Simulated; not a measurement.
# Au2I6Cs2, a composed functional: a self-consistent calculation at fixed positions

Program: an electronic-structure code (development build), plane waves with its own PAW datasets. The cell is a known structure type with other elements put in, at an estimated volume, with no exact symmetry. It was generated, and needn't be a real material.

## Input

Lengths are in Å, energies in eV and positions fractional. Keys for the starting density, mixing and convergence are left out.

```yaml
crystal:
  lattice:
    - [-0.01397752, 8.06040876, -0.01011148]
    - [8.0259023, -0.01397752, 0.0545412]
    - [3.96615611, 4.0305944, -5.85110369]
  atoms:
    - { symbol: Au, position: [0.96865, 0.028484, 0.026096] }
    - { symbol: Au, position: [0.558588, 0.544078, 0.928236] }
    - { symbol: I, position: [0.223027, 0.220842, 0.011579] }
    - { symbol: I, position: [0.237637, 0.757986, 0.000663] }
    - { symbol: I, position: [0.738809, 0.754829, 0.081794] }
    - { symbol: I, position: [0.746697, 0.203175, 0.037681] }
    - { symbol: I, position: [0.715507, 0.703002, 0.574747] }
    - { symbol: I, position: [0.247498, 0.253852, 0.468666] }
    - { symbol: Cs, position: [0.755921, 0.204077, 0.531092] }
    - { symbol: Cs, position: [0.222214, 0.791433, 0.490323] }
kpoints:
  mp_grid: { grid: [3, 3, 3], shift: [0.0, 0.5, 0.5] }
magnetization:
  spin_polarized: false
scf:
  occupations: { method: fermi_dirac }
  lower_state_search: "off"
hamiltonian:
  pseudopotentials: { kind: paw }
  xc: { exchange: rpbe, correlation: pbe }
basis:
  ecutwfc: 420
```

## Result

- Free energy: -82821.3851 eV per cell, -8282.1385 eV per atom (its zero depends on the PAW datasets)
- Energy extrapolated to zero smearing: -82821.3767 eV per cell
- Valence electrons: 158
- k-points at the start of the run: 14
- Spin: not polarised

Electrons near each atom are the smooth valence density's integral over a sphere (radii in Å: Au 1.40, I 1.40, Cs 1.40). The spheres may overlap, only waves up to 11 Å⁻¹ are summed, and the values aren't ionic charges.

| Atom | Electrons |
|---|---|
| Au 1 | 18.22 |
| Au 2 | 18.25 |
| I 3 | 15.20 |
| I 4 | 15.07 |
| I 5 | 15.16 |
| I 6 | 15.38 |
| I 7 | 15.75 |
| I 8 | 15.10 |
| Cs 9 | 6.70 |
| Cs 10 | 6.71 |

Long-wave Fourier components of the smooth valence density, as the integral over the cell of the density times exp(-iG·r), in electrons:

| h k l | d, Å | Re | Im |
|---|---|---|---|
| 0 1 0 | 6.669 | 7.68 | 1.90 |
| 1 0 1 | 6.654 | 2.10 | -2.42 |
| 1 0 0 | 6.638 | 1.58 | 9.23 |
| 0 1 1 | 6.585 | 3.15 | -10.5 |
| 0 0 1 | 5.873 | 47.0 | -2.59 |
| 1 -1 0 | 5.697 | 49.2 | 6.62 |
| 1 1 1 | 5.677 | 50.3 | 1.66 |
| 1 -1 1 | 4.113 | 13.4 | 10.2 |
| 1 1 0 | 4.098 | 11.7 | -14.4 |
| 1 -1 -1 | 4.066 | 7.29 | 4.99 |
| 1 1 2 | 4.066 | 19.5 | 5.48 |
| 2 0 1 | 4.030 | 12.7 | 4.01 |
| 0 2 1 | 4.013 | 13.2 | -5.36 |
| 0 1 -1 | 3.538 | 14.7 | 12.1 |

This state isn't known to be the ground state.
